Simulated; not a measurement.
# O5Co, r2SCAN: a self-consistent calculation at fixed positions

Program: an electronic-structure code (development build), plane waves with its own PAW datasets. The system is an isolated atom, molecule or cluster in a periodic box.

## Input

Lengths are in Å, energies in eV and positions fractional. Keys for the starting density, mixing and convergence are left out.

```yaml
crystal:
  lattice:
    - [11.192877, 0.0, 0.0]
    - [0.0, 11.451063, 0.0]
    - [0.0, 0.0, 10.72712]
  atoms:
    - { symbol: O, position: [0.482518535, 0.36715571, 0.608065987] }
    - { symbol: O, position: [0.624375135, 0.443319052, 0.391934013] }
    - { symbol: Co, position: [0.456418405, 0.503511086, 0.499554112], spin: 3 }
    - { symbol: O, position: [0.375863096, 0.63284429, 0.41390787] }
    - { symbol: O, position: [0.572138117, 0.597610761, 0.587807628] }
    - { symbol: O, position: [0.375624865, 0.385634316, 0.39366734] }
kpoints:
  mp_grid: { grid: [1, 1, 1], shift: [0.0, 0.0, 0.0] }
magnetization:
  spin_polarized: true
scf:
  occupations: { method: gaussian, width: 0.0193 }
hamiltonian:
  pseudopotentials: { kind: paw }
  xc: r2scan
total_charge: 1
basis:
  ecutwfc: 500
```

## Result

- Free energy: -7946.3952 eV per cell, -1324.3992 eV per atom (its zero depends on the PAW datasets)
- Energy extrapolated to zero smearing: -7946.3952 eV per cell
- Valence electrons: 46
- k-points at the start of the run: 1
- Spin: collinear
- Total spin moment of the cell: about 10.0 μB

Electrons near each atom are the smooth valence density's integral over a sphere (radii in Å: O 0.95, Co 1.39). The spheres may overlap, only waves up to 11 Å⁻¹ are summed, and the values aren't ionic charges. The spin moments are the program's own, from other spheres that don't overlap.

| Atom | Electrons | Spin moment, μB |
|---|---|---|
| O 1 | 5.14 | 1.31 |
| O 2 | 4.98 | 1.94 |
| Co 3 | 16.67 | 1.85 |
| O 4 | 5.15 | 1.27 |
| O 5 | 5.14 | 1.30 |
| O 6 | 5.11 | 1.40 |

Long-wave Fourier components of the smooth valence density, as its integral over the cell times exp(-iG·r), in electrons:

| h k l | d, Å | Re | Im |
|---|---|---|---|
| 0 1 0 | 11.451 | -38.3 | -2.09 |
| 1 0 0 | 11.193 | -38.7 | -6.58 |
| 0 0 1 | 10.727 | -39.3 | -3.49 |
| 1 1 0 | 8.004 | 32.4 | 6.57 |
| 1 -1 0 | 8.004 | 32.5 | 2.69 |
| 0 1 1 | 7.829 | 32.7 | 4.04 |
| 0 1 -1 | 7.829 | 33.5 | -2.11 |
| 1 0 1 | 7.745 | 30.4 | 6.95 |
| 1 0 -1 | 7.745 | 36.3 | 5.20 |
| 1 1 1 | 6.415 | -26.9 | -8.29 |
| 1 1 -1 | 6.415 | -30.0 | -2.69 |
| 1 -1 1 | 6.415 | -26.5 | -2.82 |
| 1 -1 -1 | 6.415 | -30.2 | -4.24 |
| 0 2 0 | 5.726 | 20.5 | 3.03 |

This state isn't known to be the ground state.
